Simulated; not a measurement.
# PbIO6H3, r2SCAN: a self-consistent calculation at fixed positions

Program: an electronic-structure code (development build), plane waves with its own PAW datasets. The cell is a slab in vacuum. It was generated, and needn't be a real material.

## Input

Lengths are in Å, energies in eV and positions fractional. Keys for the starting density, mixing and convergence are left out.

```yaml
crystal:
  lattice:
    - [5.880068, 0.0, 0.0]
    - [-1.854126, -5.022914, 0.0]
    - [0.0, 0.0, 11.500172]
  atoms:
    - { symbol: Pb, position: [0.963129, 0.068417, 0.053737] }
    - { symbol: I, position: [0.275427, 0.810029, 0.240969] }
    - { symbol: O, position: [0.713554, 0.265101, 0.032561] }
    - { symbol: O, position: [0.053001, 0.899043, 0.308035] }
    - { symbol: O, position: [0.515721, 0.707603, 0.154757] }
    - { symbol: H, position: [0.486637, 0.648176, 0.224755] }
    - { symbol: O, position: [0.172692, 0.862394, 0.094044] }
    - { symbol: O, position: [0.069325, 0.444844, 0.22009] }
    - { symbol: H, position: [0.216399, 0.458033, 0.277491] }
    - { symbol: O, position: [0.480425, 0.17403, 0.242941] }
    - { symbol: H, position: [0.650979, 0.167338, 0.274492] }
kpoints:
  mp_grid: { grid: [3, 4, 1], shift: [0.0, 0.0, 0.0] }
magnetization:
  spin_polarized: false
scf:
  occupations: { method: fermi_dirac }
  lower_state_search: "off"
hamiltonian:
  pseudopotentials: { kind: paw }
  xc: r2scan
basis:
  ecutwfc: 500
```

## Result

- Free energy: -22891.1633 eV per cell, -2081.0148 eV per atom (its zero depends on the PAW datasets)
- Energy extrapolated to zero smearing: -22891.1079 eV per cell
- Valence electrons: 70
- k-points at the start of the run: 7
- Spin: not polarised

Electrons near each atom are the smooth valence density's integral over a sphere (radii in Å: Pb 1.40, I 1.40, O 0.95, H 0.66). The spheres may overlap, only waves up to 11 Å⁻¹ are summed, and the values aren't ionic charges.

| Atom | Electrons |
|---|---|
| Pb 1 | 11.96 |
| I 2 | 16.81 |
| O 3 | 5.37 |
| O 4 | 5.83 |
| O 5 | 6.00 |
| H 6 | 1.48 |
| O 7 | 5.83 |
| O 8 | 5.82 |
| H 9 | 0.89 |
| O 10 | 5.82 |
| H 11 | 0.80 |

Long-wave Fourier components of the smooth valence density, as its integral over the cell times exp(-iG·r), in electrons:

| h k l | d, Å | Re | Im |
|---|---|---|---|
| 0 0 1 | 11.500 | 26.4 | -49.9 |
| 0 0 2 | 5.750 | -17.2 | -19.8 |
| 1 0 0 | 5.516 | 7.98 | -15.0 |
| 0 1 0 | 5.023 | 17.0 | 8.35 |
| 1 0 1 | 4.974 | -12.4 | 2.06 |
| 1 0 -1 | 4.974 | 24.2 | 4.68 |
| 0 1 1 | 4.603 | 20.3 | -13.0 |
| 0 1 -1 | 4.603 | -4.29 | 5.47 |
| 1 -1 0 | 4.588 | -12.8 | -2.86 |
| 1 -1 1 | 4.261 | -4.81 | 17.5 |
| 1 -1 -1 | 4.261 | 3.02 | -8.31 |
| 1 0 2 | 3.981 | 7.25 | 19.9 |
| 1 0 -2 | 3.981 | 9.97 | 20.4 |
| 0 0 3 | 3.833 | 2.60 | 8.09 |

This state isn't known to be the ground state.
